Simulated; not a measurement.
# V2Pd4, r2SCAN: a self-consistent calculation at fixed positions

Program: an electronic-structure code (development build), plane waves with its own PAW datasets. The cell is strained, with displaced atoms. It was generated, and needn't be a real material.

## Input

Lengths are in Å, energies in eV and positions fractional. Keys for the starting density, mixing and convergence are left out.

```yaml
crystal:
  lattice:
    - [0.044456, 0.065403, 3.685784]
    - [5.465532, 0.080904, 0.065184]
    - [1.404833, 4.044265, -1.754671]
  atoms:
    - { symbol: V, position: [0.98025, 0.009746, 0.99336] }
    - { symbol: V, position: [0.970282, 0.50001, 0.990061] }
    - { symbol: Pd, position: [0.350917, 0.348519, 0.705025] }
    - { symbol: Pd, position: [0.359646, 0.831194, 0.684378] }
    - { symbol: Pd, position: [0.7001, 0.193841, 0.338966] }
    - { symbol: Pd, position: [0.654349, 0.662165, 0.304534] }
kpoints:
  mp_grid: { grid: [5, 4, 5], shift: [0.0, 0.0, 0.5] }
magnetization:
  spin_polarized: false
scf:
  occupations: { method: methfessel_paxton, width: 0.1624 }
  lower_state_search: "off"
hamiltonian:
  pseudopotentials: { kind: paw }
  xc: r2scan
basis:
  ecutwfc: 500
```

## Result

- Free energy: -33777.9874 eV per cell, -5629.6646 eV per atom (its zero depends on the PAW datasets)
- Energy extrapolated to zero smearing: -33777.9871 eV per cell
- Valence electrons: 98
- k-points at the start of the run: 51
- Spin: not polarised

Electrons near each atom are the smooth valence density's integral over a sphere (radii in Å: V 1.40, Pd 1.40). The spheres may overlap, only waves up to 11 Å⁻¹ are summed, and the values aren't ionic charges.

| Atom | Electrons |
|---|---|
| V 1 | 12.30 |
| V 2 | 12.52 |
| Pd 3 | 17.72 |
| Pd 4 | 17.66 |
| Pd 5 | 17.68 |
| Pd 6 | 17.70 |

Long-wave Fourier components of the smooth valence density, as the integral over the cell of the density times exp(-iG·r), in electrons:

| h k l | d, Å | Re | Im |
|---|---|---|---|
| 0 1 0 | 5.132 | -4.17 | -1.10 |
| 0 0 1 | 4.053 | -1.77 | 2.26 |
| 0 1 1 | 3.899 | -0.71 | 1.67 |
| 1 0 0 | 3.398 | -8.95 | 5.36 |
| 1 0 -1 | 3.310 | -11.1 | 3.22 |
| 1 1 0 | 3.059 | 5.23 | -4.35 |
| 1 -1 -1 | 2.964 | 4.34 | -0.64 |
| 0 1 -1 | 2.753 | -0.37 | -0.36 |
| 1 -1 0 | 2.652 | 0.14 | 2.63 |
| 1 1 -1 | 2.630 | 0.62 | 2.73 |
| 0 2 1 | 2.611 | -8.17 | 3.12 |
| 0 2 0 | 2.566 | -6.38 | 1.69 |
| 1 1 1 | 2.289 | -6.36 | -2.40 |
| 1 2 0 | 2.219 | 44.8 | -5.85 |

This state isn't known to be the ground state.
